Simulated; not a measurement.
# SNb, PBE: a self-consistent calculation at fixed positions

Program: an electronic-structure code (development build), plane waves with its own PAW datasets. The system is an isolated atom, molecule or cluster in a periodic box.

## Input

Lengths are in Å, energies in eV and positions fractional. Keys for the starting density, mixing and convergence are left out.

```yaml
crystal:
  lattice:
    - [6.101371, 0.0, 0.0]
    - [0.0, 8.14326, 0.0]
    - [0.0, 0.0, 10.504183]
  atoms:
    - { symbol: S, position: [0.567973, 0.864812, 0.204762] }
    - { symbol: Nb, position: [0.484766, 0.149726, 0.288966] }
kpoints:
  mp_grid: { grid: [1, 1, 1], shift: [0.0, 0.0, 0.0] }
magnetization:
  spin_polarized: false
scf:
  occupations: { method: fermi_dirac }
  lower_state_search: "off"
hamiltonian:
  pseudopotentials: { kind: paw }
  xc: pbe
basis:
  ecutwfc: 420
```

## Result

- Free energy: -5447.8724 eV per cell, -2723.9362 eV per atom (its zero depends on the PAW datasets)
- Energy extrapolated to zero smearing: -5447.6858 eV per cell
- Valence electrons: 19
- k-points at the start of the run: 1
- Spin: not polarised

Electrons near each atom are the smooth valence density's integral over a sphere (radii in Å: S 1.32, Nb 1.40). The spheres may overlap, only waves up to 11 Å⁻¹ are summed, and the values aren't ionic charges.

| Atom | Electrons |
|---|---|
| S 1 | 5.00 |
| Nb 2 | 10.86 |

Long-wave Fourier components of the smooth valence density, as its integral over the cell times exp(-iG·r), in electrons:

| h k l | d, Å | Re | Im |
|---|---|---|---|
| 0 0 1 | 10.504 | -1.23 | -17.1 |
| 0 1 0 | 8.143 | 10.7 | -5.03 |
| 0 1 1 | 6.436 | -5.34 | -6.54 |
| 0 1 -1 | 6.436 | 4.07 | 12.7 |
| 1 0 0 | 6.101 | -14.9 | 1.14 |
| 1 0 1 | 5.276 | 2.13 | 14.3 |
| 1 0 -1 | 5.276 | 0.17 | -12.9 |
| 0 0 2 | 5.252 | -12.8 | 2.15 |
| 1 1 0 | 4.883 | -10.5 | 5.24 |
| 1 -1 0 | 4.883 | -6.45 | -3.91 |
| 1 1 1 | 4.428 | 5.33 | 7.50 |
| 1 1 -1 | 4.428 | -4.49 | -11.6 |
| 1 -1 1 | 4.428 | -2.92 | 8.80 |
| 1 -1 -1 | 4.428 | 4.57 | -2.97 |

This state isn't known to be the ground state.
